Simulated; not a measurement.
# TmSi6, BLYP: a self-consistent calculation at fixed positions

Program: an electronic-structure code (development build), plane waves with its own PAW datasets. The cell is a known structure type with other elements put in, at an estimated volume. It was generated, and needn't be a real material.

## Input

Lengths are in Å, energies in eV and positions fractional. Keys for the starting density, mixing and convergence are left out.

```yaml
crystal:
  lattice:
    - [4.900116, 0.0, 0.0]
    - [0.0, 4.900116, 0.0]
    - [0.0, 0.0, 4.900116]
  atoms:
    - { symbol: Tm, position: [0.5, 0.5, 0.5] }
    - { symbol: Si, position: [0.0, 0.0, 0.2967] }
    - { symbol: Si, position: [0.0, 0.0, 0.7033] }
    - { symbol: Si, position: [0.2967, 0.0, 0.0] }
    - { symbol: Si, position: [0.7033, 0.0, 0.0] }
    - { symbol: Si, position: [0.0, 0.2967, 0.0] }
    - { symbol: Si, position: [0.0, 0.7033, 0.0] }
kpoints:
  mp_grid: { grid: [4, 4, 4], shift: [0.0, 0.0, 0.0] }
magnetization:
  spin_polarized: false
scf:
  occupations: { method: methfessel_paxton, width: 0.0168 }
  lower_state_search: "off"
hamiltonian:
  pseudopotentials: { kind: paw }
  xc: blyp
basis:
  ecutwfc: 420
```

## Result

- Free energy: -16754.2462 eV per cell, -2393.4637 eV per atom (its zero depends on the PAW datasets)
- Energy extrapolated to zero smearing: -16754.2460 eV per cell
- Valence electrons: 47
- k-points at the start of the run: 10
- Spin: not polarised

Electrons near each atom are the smooth valence density's integral over a sphere (radii in Å: Tm 1.40, Si 1.40). The spheres may overlap, only waves up to 11 Å⁻¹ are summed, and the values aren't ionic charges.

| Atom | Electrons |
|---|---|
| Tm 1 | 20.78 |
| Si 2 | 5.01 |
| Si 3 | 5.01 |
| Si 4 | 5.01 |
| Si 5 | 5.01 |
| Si 6 | 5.01 |
| Si 7 | 5.01 |

Long-wave Fourier components of the smooth valence density, as its integral over the cell times exp(-iG·r), in electrons:

| h k l | d, Å | Re | Im |
|---|---|---|---|
| 0 0 1 | 4.900 | -10.6 | 0.00 |
| 0 1 0 | 4.900 | -10.6 | 0.00 |
| 1 0 0 | 4.900 | -10.6 | 0.00 |
| 0 1 1 | 3.465 | 18.5 | 0.00 |
| 0 1 -1 | 3.465 | 18.5 | 0.00 |
| 1 0 1 | 3.465 | 18.5 | 0.00 |
| 1 0 -1 | 3.465 | 18.5 | 0.00 |
| 1 1 0 | 3.465 | 18.5 | 0.00 |
| 1 -1 0 | 3.465 | 18.5 | 0.00 |
| 1 1 1 | 2.829 | -16.8 | 0.00 |
| 1 1 -1 | 2.829 | -16.8 | 0.00 |
| 1 -1 1 | 2.829 | -16.8 | 0.00 |
| 1 -1 -1 | 2.829 | -16.8 | 0.00 |
| 0 0 2 | 2.450 | 15.5 | 0.00 |

This state isn't known to be the ground state.
